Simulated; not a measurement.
# Tl2Tm2, PBE: a self-consistent calculation at fixed positions

Program: an electronic-structure code (development build), plane waves with its own PAW datasets. The cell matches entry 1539722 of the Crystallography Open Database, at 0.999 times its volume per atom.

## Input

Lengths are in Å, energies in eV and positions fractional. Keys for the starting density, mixing and convergence are left out.

```yaml
crystal:
  lattice:
    - [3.82686207, 3.82686207, 0.0]
    - [3.82686207, -3.82686207, 0.0]
    - [0.0, 0.0, 3.82686207]
  atoms:
    - { symbol: Tl, position: [0.0, 0.0, 0.0] }
    - { symbol: Tl, position: [0.5, 0.5, 0.0] }
    - { symbol: Tm, position: [0.0, 0.5, 0.5], spin: 2.0 }
    - { symbol: Tm, position: [0.5, 0.0, 0.5], spin: -2.0 }
kpoints:
  mp_grid: { grid: [4, 4, 5], shift: [0.0, 0.0, 0.5] }
magnetization:
  spin_polarized: true
scf:
  occupations: { method: fermi_dirac, width: 0.0236 }
hamiltonian:
  pseudopotentials: { kind: paw }
  xc: pbe
basis:
  ecutwfc: 420
```

## Result

- Free energy: -48713.1246 eV per cell, -12178.2811 eV per atom (its zero depends on the PAW datasets)
- Energy extrapolated to zero smearing: -48713.1141 eV per cell
- Valence electrons: 72
- k-points at the start of the run: 42 (the crystal's symmetry wasn't imposed)
- Spin: collinear
- Total spin moment of the cell: about 0.0 μB

Electrons near each atom are the smooth valence density's integral over a sphere (radii in Å: Tl 1.40, Tm 1.40). The spheres may overlap, only waves up to 11 Å⁻¹ are summed, and the values aren't ionic charges. The spin moments are the program's own, from other spheres that don't overlap.

| Atom | Electrons | Spin moment, μB |
|---|---|---|
| Tl 1 | 11.41 | 0.00 |
| Tl 2 | 11.41 | 0.00 |
| Tm 3 | 20.78 | 1.24 |
| Tm 4 | 20.78 | -1.24 |

Long-wave Fourier components of the smooth valence density, as its integral over the cell times exp(-iG·r), in electrons:

| h k l | d, Å | Re | Im |
|---|---|---|---|
| 0 0 1 | 3.827 | -18.2 | 0.00 |
| 1 1 0 | 3.827 | -18.2 | 0.00 |
| 1 -1 0 | 3.827 | -18.2 | 0.00 |
| 0 2 0 | 2.706 | 41.8 | 0.00 |
| 1 1 1 | 2.706 | 41.8 | 0.00 |
| 1 1 -1 | 2.706 | 41.8 | 0.00 |
| 1 -1 1 | 2.706 | 41.8 | 0.00 |
| 1 -1 -1 | 2.706 | 41.8 | 0.00 |
| 2 0 0 | 2.706 | 41.8 | 0.00 |
| 0 2 1 | 2.209 | -16.8 | 0.00 |
| 0 2 -1 | 2.209 | -16.8 | 0.00 |
| 2 0 1 | 2.209 | -16.8 | 0.00 |
| 2 0 -1 | 2.209 | -16.8 | 0.00 |
| 0 0 2 | 1.913 | 29.2 | 0.00 |

This state isn't known to be the ground state. An open f shell has many self-consistent states, and a run often ends in a higher one.
